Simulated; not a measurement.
# Sr4N8, r2SCAN: a self-consistent calculation at fixed positions

Program: an electronic-structure code (development build), plane waves with its own PAW datasets. The cell is a known structure type with other elements put in, at an estimated volume. It was generated, and needn't be a real material.

## Input

Lengths are in Å, energies in eV and positions fractional. Keys for the starting density, mixing and convergence are left out.

```yaml
crystal:
  lattice:
    - [6.176741, 0.0, 0.0]
    - [0.0, 6.176741, 0.0]
    - [0.0, 0.0, 6.176741]
  atoms:
    - { symbol: Sr, position: [0.25, 0.25, 0.25] }
    - { symbol: Sr, position: [0.75, 0.75, 0.25] }
    - { symbol: Sr, position: [0.25, 0.75, 0.75] }
    - { symbol: Sr, position: [0.75, 0.25, 0.75] }
    - { symbol: "N", position: [0.9, 0.9, 0.9] }
    - { symbol: "N", position: [0.1, 0.1, 0.9] }
    - { symbol: "N", position: [0.9, 0.1, 0.1] }
    - { symbol: "N", position: [0.1, 0.9, 0.1] }
    - { symbol: "N", position: [0.6, 0.6, 0.6] }
    - { symbol: "N", position: [0.4, 0.4, 0.6] }
    - { symbol: "N", position: [0.6, 0.4, 0.4] }
    - { symbol: "N", position: [0.4, 0.6, 0.4] }
kpoints:
  mp_grid: { grid: [3, 3, 3], shift: [0.5, 0.5, 0.5] }
magnetization:
  spin_polarized: false
scf:
  occupations: { method: fermi_dirac, width: 0.0299 }
  lower_state_search: "off"
hamiltonian:
  pseudopotentials: { kind: paw }
  xc: r2scan
basis:
  ecutwfc: 500
```

## Result

- Free energy: -17282.3943 eV per cell, -1440.1995 eV per atom (its zero depends on the PAW datasets)
- Energy extrapolated to zero smearing: -17282.3749 eV per cell
- Valence electrons: 80
- k-points at the start of the run: 4
- Spin: not polarised

Electrons near each atom are the smooth valence density's integral over a sphere (radii in Å: Sr 1.40, N 1.02). The spheres may overlap, only waves up to 11 Å⁻¹ are summed, and the values aren't ionic charges.

| Atom | Electrons |
|---|---|
| Sr 1 | 8.16 |
| Sr 2 | 8.16 |
| Sr 3 | 8.16 |
| Sr 4 | 8.16 |
| N 5 | 4.73 |
| N 6 | 4.73 |
| N 7 | 4.73 |
| N 8 | 4.73 |
| N 9 | 4.73 |
| N 10 | 4.73 |
| N 11 | 4.73 |
| N 12 | 4.73 |

Long-wave Fourier components of the smooth valence density, as the integral over the cell of the density times exp(-iG·r), in electrons:

| h k l | d, Å | Re | Im |
|---|---|---|---|
| 0 1 1 | 4.368 | 21.5 | 0.00 |
| 0 1 -1 | 4.368 | 21.5 | 0.00 |
| 1 0 1 | 4.368 | 21.5 | 0.00 |
| 1 0 -1 | 4.368 | 21.5 | 0.00 |
| 1 1 0 | 4.368 | 21.5 | 0.00 |
| 1 -1 0 | 4.368 | 21.5 | 0.00 |
| 1 1 1 | 3.566 | 0.00 | 16.0 |
| 1 1 -1 | 3.566 | 0.00 | -16.0 |
| 1 -1 1 | 3.566 | 0.00 | -16.0 |
| 1 -1 -1 | 3.566 | 0.00 | 16.0 |
| 0 0 2 | 3.088 | -11.6 | 0.00 |
| 0 2 0 | 3.088 | -11.6 | 0.00 |
| 2 0 0 | 3.088 | -11.6 | 0.00 |
| 1 1 2 | 2.522 | 3.84 | 0.00 |

This state isn't known to be the ground state.
